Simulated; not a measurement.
# CB2TbNi2, r2SCAN: a self-consistent calculation at fixed positions

Program: an electronic-structure code (development build), plane waves with its own PAW datasets. The cell matches entry 1521228 of the Crystallography Open Database, at 1.001 times its volume per atom.

## Input

Lengths are in Å, energies in eV and positions fractional. Keys for the starting density, mixing and convergence are left out.

```yaml
crystal:
  lattice:
    - [0.0, 3.548324, 0.0]
    - [3.548324, 0.0, 0.0]
    - [1.774162, 1.774162, -5.225325]
  atoms:
    - { symbol: C, position: [0.0, 0.0, 0.0] }
    - { symbol: B, position: [0.1425, 0.1425, 0.715] }
    - { symbol: B, position: [0.8575, 0.8575, 0.285] }
    - { symbol: Tb, position: [0.5, 0.5, 0.0] }
    - { symbol: Ni, position: [0.75, 0.25, 0.5] }
    - { symbol: Ni, position: [0.25, 0.75, 0.5] }
kpoints:
  mp_grid: { grid: [5, 5, 4], shift: [0.5, 0.5, 0.0] }
magnetization:
  spin_polarized: false
scf:
  occupations: { method: fermi_dirac, width: 0.1063 }
  lower_state_search: standard
hamiltonian:
  pseudopotentials: { kind: paw }
  xc: r2scan
basis:
  ecutwfc: 500
```

## Result

- Free energy: -22209.9246 eV per cell, -3701.6541 eV per atom (its zero depends on the PAW datasets)
- Energy extrapolated to zero smearing: -22209.8504 eV per cell
- Valence electrons: 65
- k-points at the start of the run: 51 (the crystal's symmetry wasn't imposed)
- Spin: not polarised

Electrons near each atom are the smooth valence density's integral over a sphere (radii in Å: C 1.06, B 1.15, Tb 1.40, Ni 1.38). The spheres may overlap, only waves up to 11 Å⁻¹ are summed, and the values aren't ionic charges.

| Atom | Electrons |
|---|---|
| C 1 | 4.26 |
| B 2 | 3.38 |
| B 3 | 3.38 |
| Tb 4 | 16.98 |
| Ni 5 | 18.18 |
| Ni 6 | 18.18 |

Long-wave Fourier components of the smooth valence density, as its integral over the cell times exp(-iG·r), in electrons:

| h k l | d, Å | Re | Im |
|---|---|---|---|
| 0 0 1 | 5.225 | -14.5 | 0.00 |
| 0 1 0 | 3.360 | -7.84 | 0.00 |
| 1 0 0 | 3.360 | -7.84 | 0.00 |
| 0 1 1 | 3.360 | -7.84 | 0.00 |
| 1 0 1 | 3.360 | -7.84 | 0.00 |
| 0 0 2 | 2.613 | 35.8 | 0.00 |
| 1 1 1 | 2.509 | -10.8 | 0.00 |
| 1 -1 0 | 2.509 | -10.8 | 0.00 |
| 0 1 2 | 2.486 | -9.63 | 0.00 |
| 0 1 -1 | 2.486 | -9.63 | 0.00 |
| 1 0 2 | 2.486 | -9.63 | 0.00 |
| 1 0 -1 | 2.486 | -9.63 | 0.00 |
| 1 1 0 | 2.262 | 33.2 | 0.00 |
| 1 1 2 | 2.262 | 33.2 | 0.00 |

This state isn't known to be the ground state.
